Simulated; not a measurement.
# Sr2SbCuO6, PBE +U: a self-consistent calculation at fixed positions

Program: an electronic-structure code (development build), plane waves with its own PAW datasets. The cell is a known structure type with other elements put in, at an estimated volume. It was generated, and needn't be a real material.

## Input

Lengths are in Å, energies in eV and positions fractional. Keys for the starting density, mixing and convergence are left out.

```yaml
crystal:
  lattice:
    - [0.0, 5.524411, 0.0]
    - [5.524411, 0.0, 0.0]
    - [2.762206, 2.762206, -4.018344]
  atoms:
    - { symbol: Sr, position: [0.258, 0.758, 0.484] }
    - { symbol: Sr, position: [0.758, 0.258, 0.484] }
    - { symbol: Sb, position: [0.001, 0.001, 0.998] }
    - { symbol: Cu, position: [0.496, 0.496, 0.008], spin: 1.0 }
    - { symbol: O, position: [0.767, 0.767, 0.466] }
    - { symbol: O, position: [0.232, 0.232, 0.536] }
    - { symbol: O, position: [0.263, 0.263, 0.956] }
    - { symbol: O, position: [0.263, 0.781, 0.956] }
    - { symbol: O, position: [0.781, 0.781, 0.956] }
    - { symbol: O, position: [0.781, 0.263, 0.956] }
kpoints:
  mp_grid: { grid: [4, 4, 5], shift: [0.0, 0.0, 0.0] }
magnetization:
  spin_polarized: true
scf:
  occupations: { method: fermi_dirac, width: 0.011 }
  lower_state_search: "off"
hamiltonian:
  pseudopotentials: { kind: paw }
  xc: pbe
  hubbard:
    projectors: all-electron-ortho-atomic
    sites:
      - { l: d, u_eff: 5.97, site: 3 }
      - { l: p, u_eff: 5.9, site: 4 }
      - { l: p, u_eff: 5.9, site: 5 }
      - { l: p, u_eff: 5.9, site: 6 }
      - { l: p, u_eff: 5.9, site: 7 }
      - { l: p, u_eff: 5.9, site: 8 }
      - { l: p, u_eff: 5.9, site: 9 }
    v: [{ species: [Cu, O], l: [d, p], v: 1.35, r_cut: 2.441 }]
basis:
  ecutwfc: 420
```

## Result

- Free energy: -23592.2638 eV per cell, -2359.2264 eV per atom (its zero depends on the PAW datasets)
- Energy extrapolated to zero smearing: -23592.2638 eV per cell
- Valence electrons: 90
- k-points at the start of the run: 42 (the crystal's symmetry wasn't imposed)
- Spin: collinear
- Total spin moment of the cell: about 2.0 μB

Electrons near each atom are the smooth valence density's integral over a sphere (radii in Å: Sr 1.40, Sb 1.40, Cu 1.40, O 0.95). The spheres may overlap, only waves up to 11 Å⁻¹ are summed, and the values aren't ionic charges. The spin moments are the program's own, from other spheres that don't overlap.

| Atom | Electrons | Spin moment, μB |
|---|---|---|
| Sr 1 | 8.00 | 0.00 |
| Sr 2 | 8.00 | 0.00 |
| Sb 3 | 14.81 | 0.01 |
| Cu 4 | 18.60 | 0.97 |
| O 5 | 5.82 | 0.12 |
| O 6 | 5.83 | 0.21 |
| O 7 | 5.83 | 0.16 |
| O 8 | 5.83 | 0.16 |
| O 9 | 5.83 | 0.16 |
| O 10 | 5.83 | 0.16 |

Long-wave Fourier components of the smooth valence density, as its integral over the cell times exp(-iG·r), in electrons:

| h k l | d, Å | Re | Im |
|---|---|---|---|
| 0 1 1 | 4.553 | -2.82 | 0.64 |
| 1 0 1 | 4.553 | -2.82 | 0.64 |
| 0 1 0 | 4.553 | -2.82 | -0.64 |
| 1 0 0 | 4.553 | -2.82 | -0.64 |
| 0 0 1 | 4.018 | 24.1 | 3.96 |
| 1 -1 0 | 3.906 | 24.5 | 0.00 |
| 1 1 1 | 3.906 | 24.5 | 0.00 |
| 1 1 2 | 2.801 | 22.0 | 0.28 |
| 1 -1 1 | 2.801 | 22.0 | 0.28 |
| 1 -1 -1 | 2.801 | 22.0 | -0.28 |
| 1 1 0 | 2.801 | 22.0 | -0.28 |
| 0 2 1 | 2.762 | 21.6 | 0.00 |
| 2 0 1 | 2.762 | 21.6 | 0.00 |
| 0 1 2 | 2.410 | -7.26 | 1.48 |

This state isn't known to be the ground state.
